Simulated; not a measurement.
# CoTi3O12Ca4, PBE +U: a self-consistent calculation at fixed positions

Program: an electronic-structure code (development build), plane waves with its own PAW datasets. The cell is a crystal's, with a point defect. It was generated, and needn't be a real material.

## Input

Lengths are in Å, energies in eV and positions fractional. Keys for the starting density, mixing and convergence are left out.

```yaml
crystal:
  lattice:
    - [3.82407449, 3.82407449, 0.0]
    - [-3.82407449, 3.82407449, 0.0]
    - [0.0, 0.0, 7.64814899]
  atoms:
    - { symbol: Co, position: [0.0, 0.0, 0.0], spin: 3.0 }
    - { symbol: Ti, position: [0.0, 0.0, 0.5] }
    - { symbol: Ti, position: [0.5, 0.5, 0.0] }
    - { symbol: Ti, position: [0.5, 0.5, 0.5] }
    - { symbol: O, position: [0.25, 0.75, 0.0] }
    - { symbol: O, position: [0.25, 0.75, 0.5] }
    - { symbol: O, position: [0.75, 0.25, 0.0] }
    - { symbol: O, position: [0.75, 0.25, 0.5] }
    - { symbol: O, position: [0.25, 0.25, 0.0] }
    - { symbol: O, position: [0.25, 0.25, 0.5] }
    - { symbol: O, position: [0.75, 0.75, 0.0] }
    - { symbol: O, position: [0.75, 0.75, 0.5] }
    - { symbol: O, position: [0.0, 0.0, 0.25] }
    - { symbol: O, position: [0.0, 0.0, 0.75] }
    - { symbol: O, position: [0.5, 0.5, 0.25] }
    - { symbol: O, position: [0.5, 0.5, 0.75] }
    - { symbol: Ca, position: [0.5, 0.0, 0.25] }
    - { symbol: Ca, position: [0.5, 0.0, 0.75] }
    - { symbol: Ca, position: [0.0, 0.5, 0.25] }
    - { symbol: Ca, position: [0.0, 0.5, 0.75] }
kpoints:
  mp_grid: { grid: [4, 4, 3], shift: [0.0, 0.0, 0.0] }
magnetization:
  spin_polarized: true
scf:
  occupations: { method: fermi_dirac, width: 0.0189 }
hamiltonian:
  pseudopotentials: { kind: paw }
  xc: pbe
  hubbard:
    projectors: all-electron-ortho-atomic
    sites: [{ species: Co, l: d, u_eff: 4.88 }]
basis:
  ecutwfc: 420
total_charge: -2
```

## Result

- Free energy: -26702.0442 eV per cell, -1335.1022 eV per atom (its zero depends on the PAW datasets)
- Energy extrapolated to zero smearing: -26702.0441 eV per cell
- Valence electrons: 167
- k-points at the start of the run: 26 (the crystal's symmetry wasn't imposed)
- Spin: collinear
- Total spin moment of the cell: about 2.9 μB

Electrons near each atom are the smooth valence density's integral over a sphere (radii in Å: Co 1.39, Ti 1.40, O 0.95, Ca 1.40). The spheres may overlap, only waves up to 11 Å⁻¹ are summed, and the values aren't ionic charges. The spin moments are the program's own, from other spheres that don't overlap.

| Atom | Electrons | Spin moment, μB |
|---|---|---|
| Co 1 | 17.90 | 2.40 |
| Ti 2 | 12.59 | 0.02 |
| Ti 3 | 12.57 | 0.04 |
| Ti 4 | 12.63 | -0.01 |
| O 5 | 5.77 | 0.03 |
| O 6 | 5.80 | 0.00 |
| O 7 | 5.77 | 0.03 |
| O 8 | 5.80 | 0.00 |
| O 9 | 5.77 | 0.03 |
| O 10 | 5.80 | 0.00 |
| O 11 | 5.77 | 0.03 |
| O 12 | 5.80 | 0.00 |
| O 13 | 5.76 | 0.04 |
| O 14 | 5.76 | 0.04 |
| O 15 | 5.80 | 0.00 |
| O 16 | 5.80 | 0.00 |
| Ca 17 | 8.43 | 0.00 |
| Ca 18 | 8.43 | 0.00 |
| Ca 19 | 8.43 | 0.00 |
| Ca 20 | 8.43 | 0.00 |

Eigenvalues of the Hubbard occupation matrices (spin up; spin down):

- Co 1 3d: 0.94 0.98 0.99 0.99 0.99; 0.07 0.17 0.19 0.96 0.97

Long-wave Fourier components of the smooth valence density, as its integral over the cell times exp(-iG·r), in electrons:

| h k l | d, Å | Re | Im |
|---|---|---|---|
| 0 0 1 | 7.648 | 5.36 | 0.00 |
| 0 1 0 | 5.408 | 5.34 | 0.00 |
| 1 0 0 | 5.408 | 5.34 | 0.00 |
| 0 1 1 | 4.416 | 5.28 | 0.00 |
| 0 1 -1 | 4.416 | 5.30 | 0.00 |
| 1 0 1 | 4.416 | 5.29 | 0.00 |
| 1 0 -1 | 4.416 | 5.29 | 0.00 |
| 0 0 2 | 3.824 | 33.1 | 0.00 |
| 1 1 0 | 3.824 | 33.1 | 0.00 |
| 1 -1 0 | 3.824 | 33.1 | 0.00 |
| 1 1 1 | 3.420 | 5.23 | 0.00 |
| 1 1 -1 | 3.420 | 5.27 | 0.00 |
| 1 -1 1 | 3.420 | 5.27 | 0.00 |
| 1 -1 -1 | 3.420 | 5.23 | 0.00 |

This state isn't known to be the ground state.
